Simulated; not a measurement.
# N2Ti2Br2, a composed functional: a self-consistent calculation at fixed positions

Program: an electronic-structure code (development build), plane waves with its own PAW datasets. The cell is a known structure type with other elements put in, then strained and with its atoms displaced. It was generated, and needn't be a real material.

## Input

Lengths are in Å, energies in eV and positions fractional. Keys for the starting density, mixing and convergence are left out.

```yaml
crystal:
  lattice:
    - [3.763289, -0.003012, 0.003357]
    - [-0.002686, 3.341864, -0.018211]
    - [0.007629, -0.046396, 8.543076]
  atoms:
    - { symbol: "N", position: [0.985846, 0.994167, 0.968544], spin: 0.0 }
    - { symbol: "N", position: [0.497225, 0.50611, 0.024754], spin: 0.0 }
    - { symbol: Ti, position: [0.003292, 0.519084, 0.076936], spin: 1.0 }
    - { symbol: Ti, position: [0.478313, 0.021625, 0.916723], spin: 1.0 }
    - { symbol: Br, position: [0.992703, 0.983935, 0.307661], spin: 0.0 }
    - { symbol: Br, position: [0.505016, 0.49235, 0.685051], spin: 0.0 }
kpoints:
  mp_grid: { grid: [3, 3, 1], shift: [0, 0, 0] }
magnetization:
  spin_polarized: true
scf:
  occupations: { method: fermi_dirac }
hamiltonian:
  pseudopotentials: { kind: paw }
  xc: { exchange: pbesol, correlation: pbesol, exx: { coeff: 0.07 } }
basis:
  ecutwfc: 420
```

## Result

The hybrid ran on the mesh above. Its free energy and density were then corrected to a 5×5×2 mesh, by adding the change that a PBEsol run showed between the two meshes.

- Free energy: -11199.3569 eV per cell, -1866.5595 eV per atom (its zero depends on the PAW datasets)
- Valence electrons: 48
- k-points at the start of the run: 5
- Spin: collinear, with every site's spin moment under 0.01 μB

Electrons near each atom are the smooth valence density's integral over a sphere (radii in Å: N 1.02, Ti 1.40, Br 1.40). The spheres may overlap, only waves up to 11 Å⁻¹ are summed, and the values aren't ionic charges.

| Atom | Electrons |
|---|---|
| N 1 | 5.18 |
| N 2 | 5.18 |
| Ti 3 | 12.11 |
| Ti 4 | 12.09 |
| Br 5 | 6.13 |
| Br 6 | 6.12 |

Long-wave Fourier components of the smooth valence density, as the integral over the cell of the density times exp(-iG·r), in electrons:

| h k l | d, Å | Re | Im |
|---|---|---|---|
| 0 0 1 | 8.543 | 24.0 | 0.48 |
| 0 0 2 | 4.271 | 11.0 | 0.41 |
| 1 0 0 | 3.763 | 0.06 | -0.74 |
| 1 0 1 | 3.446 | 0.76 | -13.8 |
| 1 0 -1 | 3.442 | -0.11 | 11.9 |
| 0 1 0 | 3.342 | -0.03 | 0.35 |
| 0 1 -1 | 3.124 | -1.40 | -2.48 |
| 0 1 1 | 3.101 | 1.30 | 2.76 |
| 0 0 3 | 2.848 | 11.4 | 0.74 |
| 1 0 2 | 2.826 | 0.77 | -6.40 |
| 1 0 -2 | 2.821 | -0.30 | 5.37 |
| 0 1 -2 | 2.646 | -1.83 | -15.9 |
| 0 1 2 | 2.618 | 0.51 | 15.9 |
| 1 -1 0 | 2.501 | -2.43 | -2.24 |

This state isn't known to be the ground state. A hybrid can settle in a wrong state on a partly filled d or f shell, so these values are doubtful.
